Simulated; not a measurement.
# TbGe, PBE: a self-consistent calculation at fixed positions

Program: an electronic-structure code (development build), plane waves with its own PAW datasets. The cell is a known structure type with other elements put in, then strained and with its atoms displaced. It was generated, and needn't be a real material.

## Input

Lengths are in Å, energies in eV and positions fractional. Keys for the starting density, mixing and convergence are left out.

```yaml
crystal:
  lattice:
    - [0.020687, 2.965836, 2.933749]
    - [2.996675, -0.015047, 2.969483]
    - [2.968616, 2.973511, 0.013012]
  atoms:
    - { symbol: Tb, position: [0.489258, 0.518787, 0.473635] }
    - { symbol: Ge, position: [0.008017, 0.019735, 0.998884] }
kpoints:
  mp_grid: { grid: [5, 5, 5], shift: [0.5, 0.5, 0.0] }
magnetization:
  spin_polarized: false
scf:
  occupations: { method: fermi_dirac }
  lower_state_search: "off"
hamiltonian:
  pseudopotentials: { kind: paw }
  xc: pbe
basis:
  ecutwfc: 420
```

## Result

- Free energy: -14234.7213 eV per cell, -7117.3607 eV per atom (its zero depends on the PAW datasets)
- Energy extrapolated to zero smearing: -14234.3246 eV per cell
- Valence electrons: 33
- k-points at the start of the run: 63
- Spin: not polarised

Electrons near each atom are the smooth valence density's integral over a sphere (radii in Å: Tb 1.40, Ge 1.40). The spheres may overlap, only waves up to 11 Å⁻¹ are summed, and the values aren't ionic charges.

| Atom | Electrons |
|---|---|
| Tb 1 | 16.85 |
| Ge 2 | 13.00 |

Long-wave Fourier components of the smooth valence density, as its integral over the cell times exp(-iG·r), in electrons:

| h k l | d, Å | Re | Im |
|---|---|---|---|
| 0 1 0 | 3.454 | -2.34 | 0.21 |
| 1 1 1 | 3.431 | -2.39 | -3.23 |
| 0 0 1 | 3.410 | -2.13 | -2.03 |
| 1 0 0 | 3.398 | -2.28 | -1.39 |
| 1 0 1 | 2.977 | 20.8 | 2.22 |
| 0 1 1 | 2.972 | 21.0 | -0.59 |
| 1 1 0 | 2.945 | 20.8 | -2.25 |
| 1 2 1 | 2.109 | 15.5 | -2.19 |
| 1 -1 0 | 2.106 | 15.7 | 2.08 |
| 0 1 -1 | 2.102 | 15.4 | -3.29 |
| 1 1 2 | 2.101 | 15.4 | 1.08 |
| 2 1 1 | 2.086 | 15.4 | -0.14 |
| 1 0 -1 | 2.075 | 15.5 | -1.22 |
| 0 2 1 | 1.802 | -0.19 | -1.11 |

This state isn't known to be the ground state.
